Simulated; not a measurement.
# P2Ni2Y, HSE06: a self-consistent calculation at fixed positions

Program: an electronic-structure code (development build), plane waves with its own PAW datasets. The cell matches entry 1538586 of the Crystallography Open Database, at 1.030 times its volume per atom.

## Input

Lengths are in Å, energies in eV and positions fractional. Keys for the starting density, mixing and convergence are left out.

```yaml
crystal:
  lattice:
    - [0.0, 3.897854, 0.0]
    - [3.897854, 0.0, 0.0]
    - [1.948927, 1.948927, -4.712979]
  atoms:
    - { symbol: P, position: [0.375, 0.375, 0.25] }
    - { symbol: P, position: [0.625, 0.625, 0.75] }
    - { symbol: Ni, position: [0.75, 0.25, 0.5] }
    - { symbol: Ni, position: [0.25, 0.75, 0.5] }
    - { symbol: "Y", position: [0.0, 0.0, 0.0] }
kpoints:
  mp_grid: { grid: [3, 3, 2], shift: [0, 0, 0] }
magnetization:
  spin_polarized: false
scf:
  occupations: { method: fermi_dirac, width: 0.0837 }
hamiltonian:
  pseudopotentials: { kind: paw }
  xc: hse06
basis:
  ecutwfc: 420
```

## Result

The hybrid ran on the mesh above. Its free energy and density were then corrected to a 5×5×4 mesh, by adding the change that a PBE run showed between the two meshes.

- Free energy: -17044.2684 eV per cell, -3408.8537 eV per atom (its zero depends on the PAW datasets)
- Valence electrons: 57
- k-points at the start of the run: 8
- Spin: not polarised

Electrons near each atom are the smooth valence density's integral over a sphere (radii in Å: P 1.39, Ni 1.38, Y 1.40). The spheres may overlap, only waves up to 11 Å⁻¹ are summed, and the values aren't ionic charges.

| Atom | Electrons |
|---|---|
| P 1 | 4.96 |
| P 2 | 4.96 |
| Ni 3 | 18.23 |
| Ni 4 | 18.23 |
| Y 5 | 8.89 |

Long-wave Fourier components of the smooth valence density, as its integral over the cell times exp(-iG·r), in electrons:

| h k l | d, Å | Re | Im |
|---|---|---|---|
| 0 0 1 | 4.713 | -24.2 | 0.00 |
| 0 1 0 | 3.602 | 2.86 | 0.00 |
| 0 1 1 | 3.602 | 2.86 | 0.00 |
| 1 0 0 | 3.602 | 2.86 | 0.00 |
| 1 0 1 | 3.602 | 2.86 | 0.00 |
| 1 1 1 | 2.756 | -18.8 | 0.00 |
| 1 -1 0 | 2.756 | -18.8 | 0.00 |
| 0 1 2 | 2.446 | 5.36 | 0.00 |
| 0 1 -1 | 2.446 | 5.36 | 0.00 |
| 1 0 2 | 2.446 | 5.36 | 0.00 |
| 1 0 -1 | 2.446 | 5.36 | 0.00 |
| 1 1 0 | 2.379 | 27.8 | 0.00 |
| 1 1 2 | 2.379 | 27.8 | 0.00 |
| 1 -1 1 | 2.379 | 27.8 | 0.00 |

This state isn't known to be the ground state.
